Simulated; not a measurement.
# TbBPd3, LDA: a self-consistent calculation at fixed positions

Program: an electronic-structure code (development build), plane waves with its own PAW datasets. The cell is strained, with displaced atoms. It was generated, and needn't be a real material.

## Input

Lengths are in Å, energies in eV and positions fractional. Keys for the starting density, mixing and convergence are left out.

```yaml
crystal:
  lattice:
    - [4.102838, 0.056309, 0.129213]
    - [0.056309, 4.249127, -0.046185]
    - [0.129213, -0.046185, 4.158732]
  atoms:
    - { symbol: Tb, position: [0.954123, 0.009782, 0.006833] }
    - { symbol: B, position: [0.549301, 0.49936, 0.454825] }
    - { symbol: Pd, position: [0.038936, 0.494091, 0.457832] }
    - { symbol: Pd, position: [0.510498, 0.014294, 0.475932] }
    - { symbol: Pd, position: [0.55419, 0.530312, 0.008695] }
kpoints:
  mp_grid: { grid: [5, 4, 4], shift: [0.5, 0.0, 0.5] }
magnetization:
  spin_polarized: false
scf:
  occupations: { method: gaussian, width: 0.1351 }
  lower_state_search: "off"
hamiltonian:
  pseudopotentials: { kind: paw }
  xc: lda
basis:
  ecutwfc: 420
```

## Result

- Free energy: -30414.1882 eV per cell, -6082.8376 eV per atom (its zero depends on the PAW datasets)
- Energy extrapolated to zero smearing: -30413.9862 eV per cell
- Valence electrons: 76
- k-points at the start of the run: 40
- Spin: not polarised

Electrons near each atom are the smooth valence density's integral over a sphere (radii in Å: Tb 1.40, B 1.15, Pd 1.40). The spheres may overlap, only waves up to 11 Å⁻¹ are summed, and the values aren't ionic charges.

| Atom | Electrons |
|---|---|
| Tb 1 | 17.13 |
| B 2 | 3.56 |
| Pd 3 | 17.69 |
| Pd 4 | 17.64 |
| Pd 5 | 17.78 |

Long-wave Fourier components of the smooth valence density, as its integral over the cell times exp(-iG·r), in electrons:

| h k l | d, Å | Re | Im |
|---|---|---|---|
| 0 1 0 | 4.247 | -1.70 | -0.01 |
| 0 0 1 | 4.152 | -1.17 | -7.85 |
| 1 0 0 | 4.096 | -1.90 | 6.90 |
| 1 0 1 | 3.012 | 1.92 | 8.09 |
| 0 1 -1 | 3.004 | 1.45 | 1.13 |
| 1 1 0 | 2.990 | -0.22 | 0.54 |
| 0 1 1 | 2.935 | 1.04 | 4.69 |
| 1 -1 0 | 2.908 | 0.88 | 4.69 |
| 1 0 -1 | 2.828 | 2.03 | 9.05 |
| 1 1 1 | 2.461 | 36.0 | -3.04 |
| 1 -1 1 | 2.453 | 36.8 | 2.52 |
| 1 1 -1 | 2.393 | 34.0 | -8.31 |
| 1 -1 -1 | 2.317 | 33.4 | -2.66 |
| 0 2 0 | 2.123 | 32.2 | -4.83 |

This state isn't known to be the ground state.
